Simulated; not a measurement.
# IBrSn2In2, PBE with spin-orbit coupling: a self-consistent calculation at fixed positions

Program: an electronic-structure code (development build), plane waves with its own PAW datasets. The cell is a crystal's, with a point defect. It was generated, and needn't be a real material.

## Input

Lengths are in Å, energies in eV and positions fractional. Keys for the starting density, mixing and convergence are left out.

```yaml
crystal:
  lattice:
    - [-3.476015, 7.281504, 3.405516]
    - [3.552236, 0.0045, 3.472736]
    - [3.650174, 3.77455, -0.093437]
  atoms:
    - { symbol: I, position: [0.309869, 0.826923, 0.372723] }
    - { symbol: Br, position: [0.744038, 0.181629, 0.551633] }
    - { symbol: Sn, position: [0.987892, 0.010699, 0.004379] }
    - { symbol: Sn, position: [0.571198, 0.409017, 0.969138] }
    - { symbol: In, position: [0.144658, 0.220919, 0.329194] }
    - { symbol: In, position: [0.632639, 0.836819, 0.325111] }
kpoints:
  mp_grid: { grid: [3, 4, 4], shift: [0.0, 0.0, 0.5] }
magnetization:
  noncollinear: true
  spin_orbit: true
scf:
  occupations: { method: cold, width: 0.0628 }
hamiltonian:
  pseudopotentials: { kind: paw_fr }
  xc: pbe
basis:
  ecutwfc: 420
```

## Result

- Free energy: -33548.8283 eV per cell, -5591.4714 eV per atom (its zero depends on the PAW datasets)
- Energy extrapolated to zero smearing: -33548.8287 eV per cell
- Valence electrons: 78
- k-points at the start of the run: 24
- Spin: spinor wavefunctions, with every site's spin moment under 0.01 μB

Electrons near each atom are the smooth valence density's integral over a sphere (radii in Å: I 1.40, Br 1.40, Sn 1.40, In 1.40). The spheres may overlap, only waves up to 11 Å⁻¹ are summed, and the values aren't ionic charges.

| Atom | Electrons |
|---|---|
| I 1 | 15.28 |
| Br 2 | 6.09 |
| Sn 3 | 12.12 |
| Sn 4 | 12.22 |
| In 5 | 11.62 |
| In 6 | 11.60 |

Long-wave Fourier components of the smooth valence density, as its integral over the cell times exp(-iG·r), in electrons:

| h k l | d, Å | Re | Im |
|---|---|---|---|
| 1 0 0 | 8.149 | -5.39 | -2.39 |
| 1 0 1 | 4.527 | -6.58 | 11.5 |
| 0 1 1 | 4.331 | 2.25 | -21.1 |
| 0 0 1 | 4.273 | -1.70 | -23.1 |
| 0 1 0 | 4.258 | 16.2 | -0.33 |
| 1 1 1 | 4.127 | 2.30 | 21.1 |
| 1 -1 0 | 4.123 | 9.91 | 6.65 |
| 2 0 0 | 4.074 | -0.34 | -16.7 |
| 2 0 1 | 3.703 | 18.3 | 5.41 |
| 1 -1 -1 | 3.580 | 9.40 | -11.5 |
| 1 1 0 | 3.501 | 14.9 | -13.7 |
| 1 0 -1 | 3.317 | 13.3 | 7.09 |
| 2 -1 0 | 3.286 | 9.51 | 11.1 |
| 2 1 1 | 3.257 | 2.15 | 11.5 |

This state isn't known to be the ground state.
